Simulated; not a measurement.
# CuF3, r2SCAN: a self-consistent calculation at fixed positions

Program: an electronic-structure code (development build), plane waves with its own PAW datasets. The system is an isolated atom, molecule or cluster in a periodic box.

## Input

Lengths are in Å, energies in eV and positions fractional. Keys for the starting density, mixing and convergence are left out.

```yaml
crystal:
  lattice:
    - [14.904177, 0.0, 0.0]
    - [0.0, 13.528814, 0.0]
    - [0.0, 0.0, 14.407831]
  atoms:
    - { symbol: Cu, position: [0.494271734, 0.487541212, 0.481270952] }
    - { symbol: F, position: [0.485679636, 0.557625417, 0.584614546] }
    - { symbol: F, position: [0.401552067, 0.464974038, 0.415385454] }
    - { symbol: F, position: [0.598447933, 0.442374583, 0.45116065] }
kpoints:
  mp_grid: { grid: [1, 1, 1], shift: [0.0, 0.0, 0.0] }
magnetization:
  spin_polarized: false
scf:
  occupations: { method: fermi_dirac }
  lower_state_search: "off"
hamiltonian:
  pseudopotentials: { kind: paw }
  xc: r2scan
basis:
  ecutwfc: 500
```

## Result

- Free energy: -9055.2324 eV per cell, -2263.8081 eV per atom (its zero depends on the PAW datasets)
- Energy extrapolated to zero smearing: -9055.0943 eV per cell
- Valence electrons: 40
- k-points at the start of the run: 1
- Spin: not polarised

Electrons near each atom are the smooth valence density's integral over a sphere (radii in Å: Cu 1.40, F 0.96). The spheres may overlap, only waves up to 11 Å⁻¹ are summed, and the values aren't ionic charges.

| Atom | Electrons |
|---|---|
| Cu 1 | 19.80 |
| F 2 | 6.62 |
| F 3 | 6.67 |
| F 4 | 6.65 |

Long-wave Fourier components of the smooth valence density, as its integral over the cell times exp(-iG·r), in electrons:

| h k l | d, Å | Re | Im |
|---|---|---|---|
| 1 0 0 | 14.904 | -36.8 | -1.29 |
| 0 0 1 | 14.408 | -37.1 | -4.27 |
| 0 1 0 | 13.529 | -38.3 | -2.96 |
| 1 0 1 | 10.359 | 33.6 | 3.98 |
| 1 0 -1 | 10.359 | 34.8 | -2.37 |
| 1 1 0 | 10.017 | 36.0 | 3.59 |
| 1 -1 0 | 10.017 | 34.6 | -0.79 |
| 0 1 1 | 9.862 | 32.5 | 7.14 |
| 0 1 -1 | 9.862 | 38.5 | -1.28 |
| 1 1 1 | 8.225 | -30.3 | -6.19 |
| 1 1 -1 | 8.225 | -36.8 | -0.11 |
| 1 -1 1 | 8.225 | -34.1 | -2.00 |
| 1 -1 -1 | 8.225 | -30.0 | 4.61 |
| 2 0 0 | 7.452 | 28.7 | 2.49 |

This state isn't known to be the ground state.
